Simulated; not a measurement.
# PbCdLi2, r2SCAN: a self-consistent calculation at fixed positions

Program: an electronic-structure code (development build), plane waves with its own PAW datasets. The cell is strained, with displaced atoms. It was generated, and needn't be a real material.

## Input

Lengths are in Å, energies in eV and positions fractional. Keys for the starting density, mixing and convergence are left out.

```yaml
crystal:
  lattice:
    - [0.016974, 3.399491, 3.370312]
    - [3.152259, 0.061651, 3.325635]
    - [3.251937, 3.454491, -0.038026]
  atoms:
    - { symbol: Pb, position: [0.490082, 0.488576, 0.521742] }
    - { symbol: Cd, position: [0.994664, 0.017588, 0.974222] }
    - { symbol: Li, position: [0.256851, 0.237857, 0.264062] }
    - { symbol: Li, position: [0.755656, 0.749581, 0.73333] }
kpoints:
  mp_grid: { grid: [5, 5, 5], shift: [0.0, 0.0, 0.0] }
magnetization:
  spin_polarized: false
scf:
  occupations: { method: fermi_dirac }
  lower_state_search: "off"
hamiltonian:
  pseudopotentials: { kind: paw }
  xc: r2scan
basis:
  ecutwfc: 500
```

## Result

- Free energy: -20600.3549 eV per cell, -5150.0887 eV per atom (its zero depends on the PAW datasets)
- Energy extrapolated to zero smearing: -20600.3264 eV per cell
- Valence electrons: 40
- k-points at the start of the run: 63
- Spin: not polarised

Electrons near each atom are the smooth valence density's integral over a sphere (radii in Å: Pb 1.40, Cd 1.40, Li 1.40). The spheres may overlap, only waves up to 11 Å⁻¹ are summed, and the values aren't ionic charges.

| Atom | Electrons |
|---|---|
| Pb 1 | 12.16 |
| Cd 2 | 18.76 |
| Li 3 | 2.79 |
| Li 4 | 2.80 |

Long-wave Fourier components of the smooth valence density, as its integral over the cell times exp(-iG·r), in electrons:

| h k l | d, Å | Re | Im |
|---|---|---|---|
| 0 0 1 | 3.904 | 5.56 | 3.80 |
| 1 1 1 | 3.842 | 6.33 | 1.34 |
| 1 0 0 | 3.817 | 6.10 | -0.06 |
| 0 1 0 | 3.747 | 6.19 | -2.34 |
| 1 0 1 | 3.394 | 18.8 | 2.33 |
| 1 1 0 | 3.366 | 18.8 | 0.01 |
| 0 1 1 | 3.191 | 18.2 | 0.02 |
| 2 1 1 | 2.393 | 19.9 | 1.56 |
| 0 1 -1 | 2.387 | 19.4 | -1.77 |
| 1 1 2 | 2.367 | 19.4 | 2.00 |
| 1 0 -1 | 2.346 | 19.4 | -0.48 |
| 1 2 1 | 2.287 | 19.1 | 0.24 |
| 1 -1 0 | 2.285 | 19.0 | 1.24 |
| 1 0 2 | 2.058 | 5.21 | 4.25 |

This state isn't known to be the ground state.
